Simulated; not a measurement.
# Rb4S6Si, PBE: a self-consistent calculation at fixed positions

Program: an electronic-structure code (development build), plane waves with its own PAW datasets. The cell is a crystal's, with a point defect. It was generated, and needn't be a real material.

## Input

Lengths are in Å, energies in eV and positions fractional. Keys for the starting density, mixing and convergence are left out.

```yaml
crystal:
  lattice:
    - [-0.110858, 6.740166, 0.160375]
    - [6.983942, -3.476919, 0.070149]
    - [-1.414398, 3.206246, -7.773152]
  atoms:
    - { symbol: Rb, position: [0.569313, 0.741766, 0.645289] }
    - { symbol: Rb, position: [0.363932, 0.172168, 0.372179] }
    - { symbol: Rb, position: [0.779997, 0.406757, 0.818464] }
    - { symbol: Rb, position: [0.201529, 0.601374, 0.217515] }
    - { symbol: S, position: [0.145986, 0.853094, 0.607647] }
    - { symbol: S, position: [0.870614, 0.138729, 0.368863] }
    - { symbol: S, position: [0.288567, 0.325512, 0.768524] }
    - { symbol: S, position: [0.746691, 0.646761, 0.222554] }
    - { symbol: S, position: [0.247436, 0.030305, 0.024288] }
    - { symbol: S, position: [0.754419, 0.999678, 0.050509] }
    - { symbol: Si, position: [0.127361, 0.037577, 0.797886] }
kpoints:
  mp_grid: { grid: [3, 3, 3], shift: [0.5, 0.0, 0.0] }
magnetization:
  spin_polarized: false
scf:
  occupations: { method: fermi_dirac, width: 0.0142 }
hamiltonian:
  pseudopotentials: { kind: paw }
  xc: pbe
total_charge: 2
basis:
  ecutwfc: 420
```

## Result

- Free energy: -19127.0780 eV per cell, -1738.8253 eV per atom (its zero depends on the PAW datasets)
- Energy extrapolated to zero smearing: -19127.0697 eV per cell
- Valence electrons: 74
- k-points at the start of the run: 14
- Spin: not polarised

Electrons near each atom are the smooth valence density's integral over a sphere (radii in Å: Rb 1.40, S 1.32, Si 1.40). The spheres may overlap, only waves up to 11 Å⁻¹ are summed, and the values aren't ionic charges.

| Atom | Electrons |
|---|---|
| Rb 1 | 7.43 |
| Rb 2 | 7.46 |
| Rb 3 | 7.42 |
| Rb 4 | 7.42 |
| S 5 | 5.61 |
| S 6 | 4.78 |
| S 7 | 5.34 |
| S 8 | 4.84 |
| S 9 | 4.95 |
| S 10 | 4.82 |
| Si 11 | 4.21 |

Long-wave Fourier components of the smooth valence density, as its integral over the cell times exp(-iG·r), in electrons:

| h k l | d, Å | Re | Im |
|---|---|---|---|
| 0 0 1 | 7.815 | -0.31 | 0.09 |
| 0 1 0 | 6.797 | 4.91 | -0.80 |
| 1 0 0 | 5.801 | -0.42 | -4.52 |
| 1 -1 1 | 5.793 | 1.19 | 3.39 |
| 0 1 -1 | 5.703 | -2.02 | -0.32 |
| 1 -1 0 | 5.625 | 5.44 | -4.37 |
| 1 0 1 | 5.332 | 2.23 | 1.02 |
| 0 1 1 | 4.699 | -0.06 | -3.83 |
| 1 0 -1 | 4.189 | 5.25 | 5.10 |
| 1 -1 2 | 4.058 | 6.51 | -1.75 |
| 0 0 2 | 3.908 | -11.8 | -0.55 |
| 1 -1 -1 | 3.888 | -4.97 | -3.67 |
| 1 -2 1 | 3.843 | 2.68 | 4.10 |
| 1 1 0 | 3.750 | -1.70 | -5.03 |

This state isn't known to be the ground state.
